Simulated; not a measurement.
# Dy2Te4Ga2, r2SCAN: a self-consistent calculation at fixed positions

Program: an electronic-structure code (development build), plane waves with its own PAW datasets. The cell is a known structure type with other elements put in, at an estimated volume. It was generated, and needn't be a real material.

## Input

Lengths are in Å, energies in eV and positions fractional. Keys for the starting density, mixing and convergence are left out.

```yaml
crystal:
  lattice:
    - [0.0, 6.44200536, 0.0]
    - [6.44200536, 0.0, 0.0]
    - [3.22100218, 3.22100218, -6.11621673]
  atoms:
    - { symbol: Dy, position: [0.0, 0.0, 0.0], spin: 5.0 }
    - { symbol: Dy, position: [0.75, 0.25, 0.5], spin: 5.0 }
    - { symbol: Te, position: [0.375, 0.385, 0.75] }
    - { symbol: Te, position: [0.615, 0.125, 0.25] }
    - { symbol: Te, position: [0.875, 0.865, 0.75] }
    - { symbol: Te, position: [0.135, 0.625, 0.25] }
    - { symbol: Ga, position: [0.5, 0.5, 0.0] }
    - { symbol: Ga, position: [0.25, 0.75, 0.5] }
kpoints:
  mp_grid: { grid: [3, 3, 3], shift: [0.0, 0.0, 0.0] }
magnetization:
  spin_polarized: true
scf:
  occupations: { method: fermi_dirac }
hamiltonian:
  pseudopotentials: { kind: paw }
  xc: r2scan
basis:
  ecutwfc: 500
```

## Result

- Free energy: -56800.3589 eV per cell, -7100.0449 eV per atom (its zero depends on the PAW datasets)
- Energy extrapolated to zero smearing: -56800.1890 eV per cell
- Valence electrons: 130
- k-points at the start of the run: 14 (the crystal's symmetry wasn't imposed)
- Spin: collinear
- Total spin moment of the cell: about 9.5 μB

Electrons near each atom are the smooth valence density's integral over a sphere (radii in Å: Dy 1.40, Te 1.40, Ga 1.40). The spheres may overlap, only waves up to 11 Å⁻¹ are summed, and the values aren't ionic charges. The spin moments are the program's own, from other spheres that don't overlap.

| Atom | Electrons | Spin moment, μB |
|---|---|---|
| Dy 1 | 18.03 | 4.57 |
| Dy 2 | 18.03 | 4.57 |
| Te 3 | 14.35 | 0.00 |
| Te 4 | 14.35 | 0.00 |
| Te 5 | 14.35 | 0.00 |
| Te 6 | 14.35 | 0.00 |
| Ga 7 | 11.96 | 0.04 |
| Ga 8 | 11.96 | 0.04 |

Long-wave Fourier components of the smooth valence density, as its integral over the cell times exp(-iG·r), in electrons:

| h k l | d, Å | Re | Im |
|---|---|---|---|
| 0 1 0 | 5.700 | 4.39 | -4.39 |
| 1 0 0 | 5.700 | 4.39 | 4.40 |
| 0 1 1 | 5.700 | 4.39 | 4.39 |
| 1 0 1 | 5.700 | 4.39 | -4.40 |
| 1 1 0 | 3.653 | 48.4 | 44.0 |
| 1 -1 1 | 3.653 | 48.4 | 44.0 |
| 1 -1 -1 | 3.653 | 48.4 | -44.0 |
| 1 1 2 | 3.653 | 48.4 | -44.0 |
| 0 1 -1 | 3.445 | 5.05 | 5.05 |
| 1 0 -1 | 3.445 | 5.06 | -5.06 |
| 0 1 2 | 3.445 | 5.05 | -5.05 |
| 1 0 2 | 3.445 | 5.06 | 5.06 |
| 0 2 1 | 3.221 | 5.60 | 0.00 |
| 2 0 1 | 3.221 | 5.61 | 0.00 |

This state isn't known to be the ground state. An open f shell has many self-consistent states, and a run often ends in a higher one.
